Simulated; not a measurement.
# Co2Rh2O8, PBE +U: a self-consistent calculation at fixed positions

Program: an electronic-structure code (development build), plane waves with its own PAW datasets. The cell is a known structure type with other elements put in, at an estimated volume. It was generated, and needn't be a real material.

## Input

Lengths are in Å, energies in eV and positions fractional. Keys for the starting density, mixing and convergence are left out.

```yaml
crystal:
  lattice:
    - [0.0, 0.0, 6.32529736]
    - [4.66776465, 0.0, 0.0]
    - [0.0, 4.66776465, 0.0]
  atoms:
    - { symbol: Co, position: [0.0, 0.0, 0.0] }
    - { symbol: Co, position: [0.5, 0.5, 0.5] }
    - { symbol: Rh, position: [0.25, 0.5, 0.0] }
    - { symbol: Rh, position: [0.75, 0.0, 0.5] }
    - { symbol: O, position: [0.118, 0.232, 0.271] }
    - { symbol: O, position: [0.618, 0.732, 0.771] }
    - { symbol: O, position: [0.382, 0.771, 0.268] }
    - { symbol: O, position: [0.882, 0.271, 0.768] }
    - { symbol: O, position: [0.118, 0.768, 0.729] }
    - { symbol: O, position: [0.618, 0.268, 0.229] }
    - { symbol: O, position: [0.382, 0.229, 0.732] }
    - { symbol: O, position: [0.882, 0.729, 0.232] }
kpoints:
  mp_grid: { grid: [3, 4, 4], shift: [0.5, 0.5, 0.5] }
magnetization:
  spin_polarized: true
scf:
  occupations: { method: fermi_dirac, width: 0.0147 }
hamiltonian:
  pseudopotentials: { kind: paw }
  xc: pbe
  hubbard:
    projectors: all-electron-ortho-atomic
    sites: [{ species: Co, l: d, u_eff: 6.36 }]
basis:
  ecutwfc: 420
```

## Result

- Free energy: -27573.3933 eV per cell, -2297.7828 eV per atom (its zero depends on the PAW datasets)
- Energy extrapolated to zero smearing: -27573.3920 eV per cell
- Valence electrons: 116
- k-points at the start of the run: 8
- Spin: collinear
- Total spin moment of the cell: about 3.6 μB

Electrons near each atom are the smooth valence density's integral over a sphere (radii in Å: Co 1.39, Rh 1.40, O 0.95). The spheres may overlap, only waves up to 11 Å⁻¹ are summed, and the values aren't ionic charges. The spin moments are the program's own, from other spheres that don't overlap.

| Atom | Electrons | Spin moment, μB |
|---|---|---|
| Co 1 | 17.81 | 2.04 |
| Co 2 | 17.81 | 2.04 |
| Rh 3 | 16.44 | -0.18 |
| Rh 4 | 16.44 | -0.18 |
| O 5 | 5.54 | -0.07 |
| O 6 | 5.54 | -0.07 |
| O 7 | 5.54 | -0.07 |
| O 8 | 5.54 | -0.07 |
| O 9 | 5.54 | -0.07 |
| O 10 | 5.54 | -0.07 |
| O 11 | 5.54 | -0.07 |
| O 12 | 5.54 | -0.07 |

Long-wave Fourier components of the smooth valence density, as its integral over the cell times exp(-iG·r), in electrons:

| h k l | d, Å | Re | Im |
|---|---|---|---|
| 1 0 1 | 3.756 | 26.8 | -21.0 |
| 1 0 -1 | 3.756 | 26.8 | -21.0 |
| 1 1 0 | 3.756 | 26.8 | 21.0 |
| 1 -1 0 | 3.756 | 26.8 | 21.0 |
| 0 1 1 | 3.301 | 2.99 | 0.00 |
| 0 1 -1 | 3.301 | 2.99 | 0.00 |
| 2 0 0 | 3.163 | 6.83 | 0.00 |
| 0 0 2 | 2.334 | 10.4 | 0.00 |
| 0 2 0 | 2.334 | 10.4 | 0.00 |
| 2 1 1 | 2.284 | 37.2 | 27.4 |
| 2 1 -1 | 2.284 | 37.2 | -27.4 |
| 2 -1 1 | 2.284 | 37.2 | -27.4 |
| 2 -1 -1 | 2.284 | 37.2 | 27.4 |
| 1 1 2 | 1.982 | 23.1 | 15.0 |

This state isn't known to be the ground state.
